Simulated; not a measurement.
# C2PtRb2, PBE: a self-consistent calculation at fixed positions

Program: an electronic-structure code (development build), plane waves with its own PAW datasets. The cell is strained, with displaced atoms. It was generated, and needn't be a real material.

## Input

Lengths are in Å, energies in eV and positions fractional. Keys for the starting density, mixing and convergence are left out.

```yaml
crystal:
  lattice:
    - [5.340287, -0.026583, 0.00823]
    - [-2.693165, 4.64805, 0.000157]
    - [0.008009, 0.0048, 5.221745]
  atoms:
    - { symbol: C, position: [0.999895, 0.992904, 0.406094] }
    - { symbol: C, position: [0.99608, 0.996364, 0.641204] }
    - { symbol: Pt, position: [0.016641, 0.028924, 0.984812] }
    - { symbol: Rb, position: [0.327066, 0.675427, 0.282851] }
    - { symbol: Rb, position: [0.645376, 0.30248, 0.713239] }
kpoints:
  mp_grid: { grid: [4, 4, 4], shift: [0.0, 0.0, 0.0] }
magnetization:
  spin_polarized: false
scf:
  occupations: { method: tetrahedron }
  lower_state_search: "off"
hamiltonian:
  pseudopotentials: { kind: paw }
  xc: pbe
basis:
  ecutwfc: 420
```

## Result

- Free energy: -19559.2409 eV per cell, -3911.8482 eV per atom (its zero depends on the PAW datasets)
- Valence electrons: 44
- k-points at the start of the run: 36
- Spin: not polarised

Electrons near each atom are the smooth valence density's integral over a sphere (radii in Å: C 1.06, Pt 1.40, Rb 1.40). The spheres may overlap, only waves up to 11 Å⁻¹ are summed, and the values aren't ionic charges.

| Atom | Electrons |
|---|---|
| C 1 | 4.31 |
| C 2 | 4.66 |
| Pt 3 | 17.35 |
| Rb 4 | 7.47 |
| Rb 5 | 7.48 |

Long-wave Fourier components of the smooth valence density, as its integral over the cell times exp(-iG·r), in electrons:

| h k l | d, Å | Re | Im |
|---|---|---|---|
| 0 0 1 | 5.222 | 7.26 | 2.15 |
| 1 -1 0 | 4.647 | 14.1 | 0.86 |
| 0 1 0 | 4.635 | 16.0 | -2.75 |
| 1 0 0 | 4.607 | 14.3 | -2.01 |
| 1 -1 1 | 3.474 | 17.2 | 3.09 |
| 0 1 1 | 3.469 | 18.0 | 0.17 |
| 1 -1 -1 | 3.469 | 1.61 | -0.75 |
| 0 1 -1 | 3.463 | -0.29 | -4.54 |
| 1 0 1 | 3.461 | 1.31 | -0.25 |
| 1 0 -1 | 3.449 | 17.3 | -2.40 |
| 1 -2 0 | 2.686 | 20.3 | 1.88 |
| 2 -1 0 | 2.670 | 20.5 | 0.42 |
| 1 1 0 | 2.663 | 19.9 | -1.45 |
| 0 0 2 | 2.611 | 3.57 | 1.65 |

This state isn't known to be the ground state.
